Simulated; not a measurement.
# Cs2CdSe2Cl6, r2SCAN: a self-consistent calculation at fixed positions

Program: an electronic-structure code (development build), plane waves with its own PAW datasets. The cell is a known structure type with other elements put in, then strained and with its atoms displaced. It was generated, and needn't be a real material.

## Input

Lengths are in Å, energies in eV and positions fractional. Keys for the starting density, mixing and convergence are left out.

```yaml
crystal:
  lattice:
    - [6.934845, -0.020743, -0.004318]
    - [-3.485387, 5.997166, 4.7e-05]
    - [-3.47855, 2.003067, 8.187472]
  atoms:
    - { symbol: Cs, position: [0.804543, 0.243388, 0.37773] }
    - { symbol: Cs, position: [0.199186, 0.802774, 0.605569] }
    - { symbol: Cd, position: [0.010171, 0.01181, 0.983532] }
    - { symbol: Se, position: [0.599313, 0.37078, 0.889316] }
    - { symbol: Se, position: [0.411114, 0.659901, 0.106232] }
    - { symbol: Cl, position: [0.776998, 0.226623, 0.808975] }
    - { symbol: Cl, position: [0.725775, 0.715983, 0.758164] }
    - { symbol: Cl, position: [0.296164, 0.249379, 0.768405] }
    - { symbol: Cl, position: [0.236603, 0.7623, 0.215093] }
    - { symbol: Cl, position: [0.716607, 0.767417, 0.219839] }
    - { symbol: Cl, position: [0.273168, 0.327531, 0.204516] }
kpoints:
  mp_grid: { grid: [3, 3, 3], shift: [0.0, 0.0, 0.5] }
magnetization:
  spin_polarized: false
scf:
  occupations: { method: gaussian, width: 0.0296 }
  lower_state_search: "off"
hamiltonian:
  pseudopotentials: { kind: paw }
  xc: r2scan
basis:
  ecutwfc: 500
```

## Result

- Free energy: -37096.1439 eV per cell, -3372.3767 eV per atom (its zero depends on the PAW datasets)
- Energy extrapolated to zero smearing: -37096.1393 eV per cell
- Valence electrons: 112
- k-points at the start of the run: 14
- Spin: not polarised

Electrons near each atom are the smooth valence density's integral over a sphere (radii in Å: Cs 1.40, Cd 1.40, Se 1.40, Cl 1.28). The spheres may overlap, only waves up to 11 Å⁻¹ are summed, and the values aren't ionic charges.

| Atom | Electrons |
|---|---|
| Cs 1 | 6.68 |
| Cs 2 | 6.67 |
| Cd 3 | 18.65 |
| Se 4 | 15.93 |
| Se 5 | 16.19 |
| Cl 6 | 6.33 |
| Cl 7 | 6.39 |
| Cl 8 | 6.67 |
| Cl 9 | 6.33 |
| Cl 10 | 6.69 |
| Cl 11 | 6.50 |

Long-wave Fourier components of the smooth valence density, as its integral over the cell times exp(-iG·r), in electrons:

| h k l | d, Å | Re | Im |
|---|---|---|---|
| 0 0 1 | 8.186 | 38.6 | 1.77 |
| 1 -1 -1 | 5.845 | 2.96 | -2.23 |
| 0 1 0 | 5.817 | 0.69 | 0.64 |
| 1 0 0 | 5.813 | -4.91 | -0.28 |
| 1 -1 0 | 5.401 | 19.4 | 1.44 |
| 1 0 -1 | 5.383 | 9.27 | -1.76 |
| 0 1 1 | 5.380 | 19.7 | 0.83 |
| 1 -1 -2 | 4.299 | -15.2 | -1.64 |
| 0 1 -1 | 4.288 | -14.7 | -3.48 |
| 1 0 1 | 4.283 | -16.2 | 1.13 |
| 0 0 2 | 4.093 | -4.04 | 1.97 |
| 1 -1 1 | 3.803 | 42.7 | 6.41 |
| 1 0 -2 | 3.800 | 39.7 | -6.11 |
| 0 1 2 | 3.796 | 46.0 | 0.02 |

This state isn't known to be the ground state.
